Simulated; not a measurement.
# Ta4O10, RPBE: a self-consistent calculation at fixed positions

Program: an electronic-structure code (development build), plane waves with its own PAW datasets. The cell is strained, with displaced atoms. It was generated, and needn't be a real material.

## Input

Lengths are in Å, energies in eV and positions fractional. Keys for the starting density, mixing and convergence are left out.

```yaml
crystal:
  lattice:
    - [6.64380667, 2.53682897, -0.02692657]
    - [6.63277817, -2.5077784, 0.01942524]
    - [1.41742711, 0.05425464, -5.50450631]
  atoms:
    - { symbol: Ta, position: [0.38863131, 0.8997973, 0.73153732] }
    - { symbol: Ta, position: [0.11340688, 0.60921768, 0.76663006] }
    - { symbol: Ta, position: [0.61303382, 0.11579565, 0.25485282] }
    - { symbol: Ta, position: [0.90961698, 0.36645826, 0.23666588] }
    - { symbol: O, position: [0.10066374, 0.89166654, 0.76093243] }
    - { symbol: O, position: [0.90523941, 0.08825787, 0.25867703] }
    - { symbol: O, position: [0.43990914, 0.33172756, 0.01379179] }
    - { symbol: O, position: [0.67643416, 0.55332343, 0.4889667] }
    - { symbol: O, position: [0.56842435, 0.6567329, 0.98483866] }
    - { symbol: O, position: [0.33465108, 0.44066269, 0.50529461] }
    - { symbol: O, position: [0.71956431, 0.86614513, 0.64816709] }
    - { symbol: O, position: [0.13533144, 0.27129843, 0.86567127] }
    - { symbol: O, position: [0.2734697, 0.12949732, 0.36981377] }
    - { symbol: O, position: [0.86611443, 0.72418633, 0.15672195] }
kpoints:
  mp_grid: { grid: [4, 4, 3], shift: [0.0, 0.5, 0.5] }
magnetization:
  spin_polarized: false
scf:
  occupations: { method: methfessel_paxton, width: 0.0164 }
  lower_state_search: "off"
hamiltonian:
  pseudopotentials: { kind: paw }
  xc: rpbe
basis:
  ecutwfc: 420
```

## Result

- Free energy: -45484.2354 eV per cell, -3248.8740 eV per atom (its zero depends on the PAW datasets)
- Energy extrapolated to zero smearing: -45484.2354 eV per cell
- Valence electrons: 112
- k-points at the start of the run: 24
- Spin: not polarised

Electrons near each atom are the smooth valence density's integral over a sphere (radii in Å: Ta 1.40, O 0.95). The spheres may overlap, only waves up to 11 Å⁻¹ are summed, and the values aren't ionic charges.

| Atom | Electrons |
|---|---|
| Ta 1 | 11.74 |
| Ta 2 | 11.85 |
| Ta 3 | 12.14 |
| Ta 4 | 11.87 |
| O 5 | 5.74 |
| O 6 | 5.77 |
| O 7 | 5.95 |
| O 8 | 5.86 |
| O 9 | 5.80 |
| O 10 | 5.87 |
| O 11 | 5.71 |
| O 12 | 5.77 |
| O 13 | 5.75 |
| O 14 | 5.72 |

Long-wave Fourier components of the smooth valence density, as its integral over the cell times exp(-iG·r), in electrons:

| h k l | d, Å | Re | Im |
|---|---|---|---|
| 1 1 0 | 6.428 | -12.0 | 0.24 |
| 0 0 1 | 5.503 | 0.10 | -0.33 |
| 1 1 1 | 4.817 | 0.90 | -0.05 |
| 0 1 0 | 4.696 | -0.18 | -1.39 |
| 1 0 0 | 4.695 | -0.18 | -0.71 |
| 1 0 1 | 3.780 | 26.6 | -1.36 |
| 1 1 -1 | 3.744 | -0.10 | 1.84 |
| 0 1 1 | 3.711 | -27.5 | -0.54 |
| 0 1 -1 | 3.448 | 20.5 | 0.04 |
| 1 0 -1 | 3.394 | -19.5 | 1.20 |
| 1 2 0 | 3.266 | 2.51 | -0.63 |
| 2 1 0 | 3.265 | 4.34 | -0.50 |
| 2 2 0 | 3.214 | -26.5 | 2.59 |
| 2 2 1 | 3.138 | -1.01 | 0.24 |

This state isn't known to be the ground state.
